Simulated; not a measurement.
# AuF5Cu, a composed functional +U: a self-consistent calculation at fixed positions

Program: an electronic-structure code (development build), plane waves with its own PAW datasets. The cell is strained, with displaced atoms. It was generated, and needn't be a real material.

## Input

Lengths are in Å, energies in eV and positions fractional. Keys for the starting density, mixing and convergence are left out.

```yaml
crystal:
  lattice:
    - [5.63065, -0.031089, 0.012587]
    - [0.004739, 5.004996, 0.013122]
    - [-0.560656, -1.110838, 3.540562]
  atoms:
    - { symbol: Au, position: [0.999304, 0.004162, 0.007498] }
    - { symbol: F, position: [0.144285, 0.272774, 0.807988] }
    - { symbol: F, position: [0.869546, 0.733904, 0.20642] }
    - { symbol: F, position: [0.500608, 0.504257, 0.501473] }
    - { symbol: F, position: [0.687996, 0.138672, 0.866501] }
    - { symbol: F, position: [0.307606, 0.846695, 0.109965] }
    - { symbol: Cu, position: [0.496094, 0.490335, 0.99971] }
kpoints:
  mp_grid: { grid: [3, 4, 5], shift: [0.5, 0.0, 0.5] }
magnetization:
  spin_polarized: false
scf:
  occupations: { method: gaussian, width: 0.0158 }
  lower_state_search: "off"
hamiltonian:
  pseudopotentials: { kind: paw }
  xc:
    exchange: { pbe: { weight: 1.0, kappa: 1.139, mu: 0.2776 } }
    correlation: pbe
  hubbard:
    projectors: all-electron-ortho-atomic
    sites: [{ species: Cu, l: d, u: 7.63, j: 0.71 }]
basis:
  ecutwfc: 420
```

## Result

- Free energy: -23975.8384 eV per cell, -3425.1198 eV per atom (its zero depends on the PAW datasets)
- Energy extrapolated to zero smearing: -23975.8381 eV per cell
- Valence electrons: 73
- k-points at the start of the run: 31
- Spin: not polarised

Electrons near each atom are the smooth valence density's integral over a sphere (radii in Å: Au 1.40, F 0.96, Cu 1.40). The spheres may overlap, only waves up to 11 Å⁻¹ are summed, and the values aren't ionic charges.

| Atom | Electrons |
|---|---|
| Au 1 | 18.21 |
| F 2 | 6.70 |
| F 3 | 6.70 |
| F 4 | 6.70 |
| F 5 | 6.70 |
| F 6 | 6.71 |
| Cu 7 | 18.75 |

Eigenvalues of the Hubbard occupation matrices (for one spin):

- Cu 7 3d: 0.72 0.99 1.00 1.00 1.00

Long-wave Fourier components of the smooth valence density, as its integral over the cell times exp(-iG·r), in electrons:

| h k l | d, Å | Re | Im |
|---|---|---|---|
| 1 0 0 | 5.564 | -4.04 | -0.77 |
| 0 1 0 | 4.778 | -1.68 | -0.84 |
| 1 -1 0 | 3.718 | 31.5 | 0.17 |
| 0 0 1 | 3.545 | 34.5 | -0.07 |
| 1 1 0 | 3.538 | 30.4 | 1.83 |
| 0 1 -1 | 3.366 | -9.25 | -0.97 |
| 1 0 -1 | 3.223 | 1.40 | 0.05 |
| 1 1 -1 | 3.033 | 22.5 | 1.64 |
| 1 0 1 | 2.801 | 2.20 | -2.59 |
| 2 0 0 | 2.782 | 20.8 | 0.66 |
| 1 -1 1 | 2.748 | 5.19 | -0.78 |
| 0 1 1 | 2.512 | 19.4 | -1.15 |
| 2 -1 0 | 2.458 | 2.18 | -0.23 |
| 1 -1 -1 | 2.415 | 21.2 | 0.75 |

This state isn't known to be the ground state.
